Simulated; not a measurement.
# Ce3Pd3Tl3, PBE: a self-consistent calculation at fixed positions

Program: an electronic-structure code (development build), plane waves with its own PAW datasets. The cell is a known structure type with other elements put in, then strained and with its atoms displaced. It was generated, and needn't be a real material.

## Input

Lengths are in Å, energies in eV and positions fractional. Keys for the starting density, mixing and convergence are left out.

```yaml
crystal:
  lattice:
    - [7.928432, -0.009717, -0.026846]
    - [-3.972631, 6.806403, -0.014386]
    - [-0.012931, -0.015468, 3.716028]
  atoms:
    - { symbol: Ce, position: [0.596061, 0.01202, 0.42525] }
    - { symbol: Ce, position: [0.398267, 0.417221, 0.547347] }
    - { symbol: Ce, position: [0.005236, 0.613028, 0.44091] }
    - { symbol: Pd, position: [0.315965, 0.671225, 0.046137] }
    - { symbol: Pd, position: [0.679228, 0.327025, 0.954522] }
    - { symbol: Tl, position: [0.269229, 0.01695, 0.018362] }
    - { symbol: Tl, position: [0.731589, 0.741143, 0.012324] }
    - { symbol: Tl, position: [0.007951, 0.230963, 0.074697] }
    - { symbol: Pd, position: [0.989375, 0.986457, 0.512482] }
kpoints:
  mp_grid: { grid: [3, 3, 5], shift: [0.0, 0.0, 0.5] }
magnetization:
  spin_polarized: false
scf:
  occupations: { method: fermi_dirac }
  lower_state_search: "off"
hamiltonian:
  pseudopotentials: { kind: paw }
  xc: pbe
basis:
  ecutwfc: 420
```

## Result

- Free energy: -74981.5354 eV per cell, -8331.2817 eV per atom (its zero depends on the PAW datasets)
- Energy extrapolated to zero smearing: -74981.2211 eV per cell
- Valence electrons: 129
- k-points at the start of the run: 23
- Spin: not polarised

Electrons near each atom are the smooth valence density's integral over a sphere (radii in Å: Ce 1.40, Pd 1.40, Tl 1.40). The spheres may overlap, only waves up to 11 Å⁻¹ are summed, and the values aren't ionic charges.

| Atom | Electrons |
|---|---|
| Ce 1 | 9.44 |
| Ce 2 | 9.37 |
| Ce 3 | 9.40 |
| Pd 4 | 17.40 |
| Pd 5 | 17.33 |
| Tl 6 | 11.51 |
| Tl 7 | 11.51 |
| Tl 8 | 11.55 |
| Pd 9 | 17.55 |

Long-wave Fourier components of the smooth valence density, as its integral over the cell times exp(-iG·r), in electrons:

| h k l | d, Å | Re | Im |
|---|---|---|---|
| 1 -1 0 | 6.857 | 3.20 | -0.01 |
| 1 0 0 | 6.842 | 5.24 | -0.26 |
| 0 1 0 | 6.801 | 6.78 | 0.93 |
| 2 -1 0 | 3.964 | 25.3 | 5.27 |
| 1 -2 0 | 3.940 | 22.7 | -4.46 |
| 1 1 0 | 3.932 | 24.0 | -1.51 |
| 0 0 1 | 3.716 | 19.5 | -7.75 |
| 2 -2 0 | 3.429 | 7.94 | 5.12 |
| 2 0 0 | 3.421 | -2.41 | 0.25 |
| 0 2 0 | 3.401 | -0.36 | -3.93 |
| 1 0 -1 | 3.279 | -9.68 | 2.76 |
| 0 1 -1 | 3.272 | -17.5 | 1.02 |
| 1 -1 -1 | 3.269 | -23.5 | -5.22 |
| 1 -1 1 | 3.265 | -7.51 | 4.76 |

This state isn't known to be the ground state.
